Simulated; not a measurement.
# F6Mo2, PBE +U: a self-consistent calculation at fixed positions

Program: an electronic-structure code (development build), plane waves with its own PAW datasets. The cell is a slab in vacuum. It was generated, and needn't be a real material.

## Input

Lengths are in Å, energies in eV and positions fractional. Keys for the starting density, mixing and convergence are left out.

```yaml
crystal:
  lattice:
    - [5.218387, 0.0, 0.0]
    - [2.479506, 4.249111, 0.0]
    - [0.0, 0.0, 20.59161207]
  atoms:
    - { symbol: F, position: [0.9623, 0.286707, 0.48265363] }
    - { symbol: F, position: [0.603283, 0.020039, 0.4710748] }
    - { symbol: F, position: [0.323916, 0.616407, 0.47687515] }
    - { symbol: F, position: [0.635722, 0.277509, 0.58686227] }
    - { symbol: F, position: [0.994038, 0.575443, 0.57759029] }
    - { symbol: F, position: [0.35485, 0.912214, 0.58721056] }
    - { symbol: Mo, position: [0.289591, 0.269272, 0.42157299], spin: 2.0 }
    - { symbol: Mo, position: [0.585708, 0.642016, 0.41278944], spin: -2.0 }
kpoints:
  mp_grid: { grid: [4, 4, 1], shift: [0.5, 0.0, 0.0] }
magnetization:
  spin_polarized: true
scf:
  occupations: { method: cold, width: 0.011 }
hamiltonian:
  pseudopotentials: { kind: paw }
  xc: pbe
  hubbard:
    sites: [{ species: Mo, l: d, u_eff: 0.82 }]
    projectors: all-electron-ortho-atomic
efield:
  axis: 3
  dipole_correction: true
  amplitude: 0.119
basis:
  ecutwfc: 420
```

## Result

- Free energy: -14743.4283 eV per cell, -1842.9285 eV per atom (its zero depends on the PAW datasets)
- Energy extrapolated to zero smearing: -14743.4283 eV per cell
- Valence electrons: 70
- k-points at the start of the run: 8
- Spin: collinear
- Total spin moment of the cell: about -4.0 μB

Electrons near each atom are the smooth valence density's integral over a sphere (radii in Å: F 0.96, Mo 1.40). The spheres may overlap, only waves up to 11 Å⁻¹ are summed, and the values aren't ionic charges. The spin moments are the program's own, from other spheres that don't overlap.

| Atom | Electrons | Spin moment, μB |
|---|---|---|
| F 1 | 6.61 | -0.04 |
| F 2 | 6.76 | 0.01 |
| F 3 | 6.69 | -0.04 |
| F 4 | 6.28 | -0.90 |
| F 5 | 6.29 | -0.85 |
| F 6 | 6.28 | -0.89 |
| Mo 7 | 12.85 | 0.89 |
| Mo 8 | 12.47 | -1.49 |

Long-wave Fourier components of the smooth valence density, as the integral over the cell of the density times exp(-iG·r), in electrons:

| h k l | d, Å | Re | Im |
|---|---|---|---|
| 0 0 1 | 20.592 | -62.5 | -6.04 |
| 0 0 2 | 10.296 | 42.9 | 10.4 |
| 0 0 3 | 6.864 | -18.0 | -12.6 |
| 0 0 4 | 5.148 | -4.54 | 13.1 |
| 1 0 0 | 4.507 | -14.8 | -5.21 |
| 1 0 1 | 4.403 | 10.5 | 9.99 |
| 1 0 -1 | 4.403 | 14.6 | -0.65 |
| 1 1 0 | 4.386 | -7.39 | -6.42 |
| 1 1 1 | 4.290 | 3.69 | 8.53 |
| 1 1 -1 | 4.290 | 9.22 | 1.95 |
| 0 1 0 | 4.249 | -8.45 | -4.83 |
| 0 1 1 | 4.161 | 6.66 | 7.66 |
| 0 1 -1 | 4.161 | 8.08 | 1.63 |
| 1 0 2 | 4.129 | -3.05 | -12.3 |

This state isn't known to be the ground state.
